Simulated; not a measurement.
# Bi4Cd3S9, r2SCAN: a self-consistent calculation at fixed positions

Program: an electronic-structure code (development build), plane waves with its own PAW datasets. The cell is a known structure type with other elements put in, at an estimated volume, with no exact symmetry. It was generated, and needn't be a real material.

## Input

Lengths are in Å, energies in eV and positions fractional. Keys for the starting density, mixing and convergence are left out.

```yaml
crystal:
  lattice:
    - [-0.0647958, 3.9587554, -0.03412405]
    - [6.56308877, -2.08564105, -0.0446699]
    - [2.71848211, 0.08503467, -15.02895684]
  atoms:
    - { symbol: Bi, position: [0.77547, 0.546836, 0.87786] }
    - { symbol: Bi, position: [0.320873, 0.505177, 0.122655] }
    - { symbol: Bi, position: [0.372343, 0.668814, 0.582768] }
    - { symbol: Bi, position: [0.693042, 0.299507, 0.434665] }
    - { symbol: Cd, position: [0.044648, 0.06176, 0.69295] }
    - { symbol: Cd, position: [0.011108, 0.897606, 0.307355] }
    - { symbol: Cd, position: [0.922325, 0.011709, 0.996421] }
    - { symbol: S, position: [0.63752, 0.299703, 0.031184] }
    - { symbol: S, position: [0.364615, 0.720987, 0.950319] }
    - { symbol: S, position: [0.0917, 0.198664, 0.836798] }
    - { symbol: S, position: [0.886269, 0.75866, 0.174971] }
    - { symbol: S, position: [0.067707, 0.012143, 0.5136] }
    - { symbol: S, position: [0.724617, 0.432827, 0.602539] }
    - { symbol: S, position: [0.246453, 0.566444, 0.386824] }
    - { symbol: S, position: [0.501364, 0.845267, 0.726512] }
    - { symbol: S, position: [0.658836, 0.198326, 0.255259] }
kpoints:
  mp_grid: { grid: [5, 3, 2], shift: [0.5, 0.0, 0.0] }
magnetization:
  spin_polarized: false
scf:
  occupations: { method: gaussian, width: 0.0987 }
  lower_state_search: "off"
hamiltonian:
  pseudopotentials: { kind: paw }
  xc: r2scan
basis:
  ecutwfc: 500
```

## Result

- Free energy: -82605.9457 eV per cell, -5162.8716 eV per atom (its zero depends on the PAW datasets)
- Energy extrapolated to zero smearing: -82605.9457 eV per cell
- Valence electrons: 174
- k-points at the start of the run: 16
- Spin: not polarised

Electrons near each atom are the smooth valence density's integral over a sphere (radii in Å: Bi 1.40, Cd 1.40, S 1.32). The spheres may overlap, only waves up to 11 Å⁻¹ are summed, and the values aren't ionic charges.

| Atom | Electrons |
|---|---|
| Bi 1 | 12.65 |
| Bi 2 | 12.61 |
| Bi 3 | 12.77 |
| Bi 4 | 12.72 |
| Cd 5 | 18.86 |
| Cd 6 | 18.59 |
| Cd 7 | 18.58 |
| S 8 | 5.35 |
| S 9 | 5.40 |
| S 10 | 5.26 |
| S 11 | 5.34 |
| S 12 | 5.28 |
| S 13 | 5.45 |
| S 14 | 5.39 |
| S 15 | 5.50 |
| S 16 | 5.18 |

Long-wave Fourier components of the smooth valence density, as its integral over the cell times exp(-iG·r), in electrons:

| h k l | d, Å | Re | Im |
|---|---|---|---|
| 0 0 1 | 15.001 | 1.74 | 2.40 |
| 0 0 2 | 7.500 | 7.73 | -1.22 |
| 0 1 0 | 6.412 | 14.2 | 4.96 |
| 0 1 1 | 6.342 | 2.34 | 5.85 |
| 0 1 -1 | 5.533 | -5.32 | -3.10 |
| 0 1 2 | 5.400 | -11.4 | -5.62 |
| 0 0 3 | 5.000 | 26.8 | 5.91 |
| 0 1 -2 | 4.477 | -17.6 | -8.32 |
| 0 1 3 | 4.360 | 22.6 | 2.06 |
| 1 -1 0 | 3.819 | 31.1 | 2.41 |
| 0 0 4 | 3.750 | -1.09 | 3.37 |
| 1 0 0 | 3.744 | 28.8 | 6.69 |
| 1 -1 -1 | 3.736 | 24.4 | 3.15 |
| 1 0 1 | 3.695 | 6.80 | 8.54 |

This state isn't known to be the ground state.
